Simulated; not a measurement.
# F6KRb2Bi, r2SCAN: a self-consistent calculation at fixed positions

Program: an electronic-structure code (development build), plane waves with its own PAW datasets. The cell is strained, with displaced atoms. It was generated, and needn't be a real material.

## Input

Lengths are in Å, energies in eV and positions fractional. Keys for the starting density, mixing and convergence are left out.

```yaml
crystal:
  lattice:
    - [-0.155359, 4.514113, 4.435985]
    - [4.723117, -0.206176, 4.486802]
    - [4.681296, 4.523109, -0.164355]
  atoms:
    - { symbol: F, position: [0.753655, 0.209698, 0.265455] }
    - { symbol: F, position: [0.199591, 0.796353, 0.240905] }
    - { symbol: F, position: [0.207079, 0.794205, 0.768307] }
    - { symbol: F, position: [0.757449, 0.19622, 0.772844] }
    - { symbol: F, position: [0.196018, 0.246826, 0.811166] }
    - { symbol: F, position: [0.778785, 0.817536, 0.233491] }
    - { symbol: K, position: [0.461139, 0.444123, 0.572294] }
    - { symbol: Rb, position: [0.219359, 0.270796, 0.235563] }
    - { symbol: Rb, position: [0.757387, 0.713291, 0.784037] }
    - { symbol: Bi, position: [0.962235, 0.008022, 0.036002] }
kpoints:
  mp_grid: { grid: [4, 4, 4], shift: [0.0, 0.5, 0.5] }
magnetization:
  spin_polarized: false
scf:
  occupations: { method: fermi_dirac }
  lower_state_search: "off"
hamiltonian:
  pseudopotentials: { kind: paw }
  xc: r2scan
basis:
  ecutwfc: 500
```

## Result

- Free energy: -25373.9851 eV per cell, -2537.3985 eV per atom (its zero depends on the PAW datasets)
- Energy extrapolated to zero smearing: -25373.9851 eV per cell
- Valence electrons: 84
- k-points at the start of the run: 32
- Spin: not polarised

Electrons near each atom are the smooth valence density's integral over a sphere (radii in Å: F 0.96, K 1.40, Rb 1.40, Bi 1.40). The spheres may overlap, only waves up to 11 Å⁻¹ are summed, and the values aren't ionic charges.

| Atom | Electrons |
|---|---|
| F 1 | 6.77 |
| F 2 | 6.77 |
| F 3 | 6.71 |
| F 4 | 6.76 |
| F 5 | 6.80 |
| F 6 | 7.00 |
| K 7 | 8.04 |
| Rb 8 | 7.44 |
| Rb 9 | 7.43 |
| Bi 10 | 13.83 |

Long-wave Fourier components of the smooth valence density, as its integral over the cell times exp(-iG·r), in electrons:

| h k l | d, Å | Re | Im |
|---|---|---|---|
| 0 1 0 | 5.478 | 13.0 | -3.84 |
| 0 0 1 | 5.417 | 11.6 | 0.17 |
| 1 0 0 | 5.391 | 13.7 | 1.77 |
| 1 1 1 | 5.161 | 7.43 | -2.40 |
| 0 1 1 | 4.776 | 17.4 | -6.70 |
| 1 0 1 | 4.615 | 19.0 | -3.08 |
| 1 1 0 | 4.539 | 18.2 | 8.96 |
| 1 -1 0 | 3.392 | 13.4 | 2.81 |
| 1 0 -1 | 3.333 | 11.7 | 5.76 |
| 0 1 -1 | 3.316 | 11.4 | 7.30 |
| 1 1 2 | 3.250 | 10.0 | -8.10 |
| 1 2 1 | 3.248 | 13.2 | 9.01 |
| 2 1 1 | 3.161 | 12.2 | 5.22 |
| 1 -1 -1 | 2.899 | 3.46 | 2.78 |

This state isn't known to be the ground state.
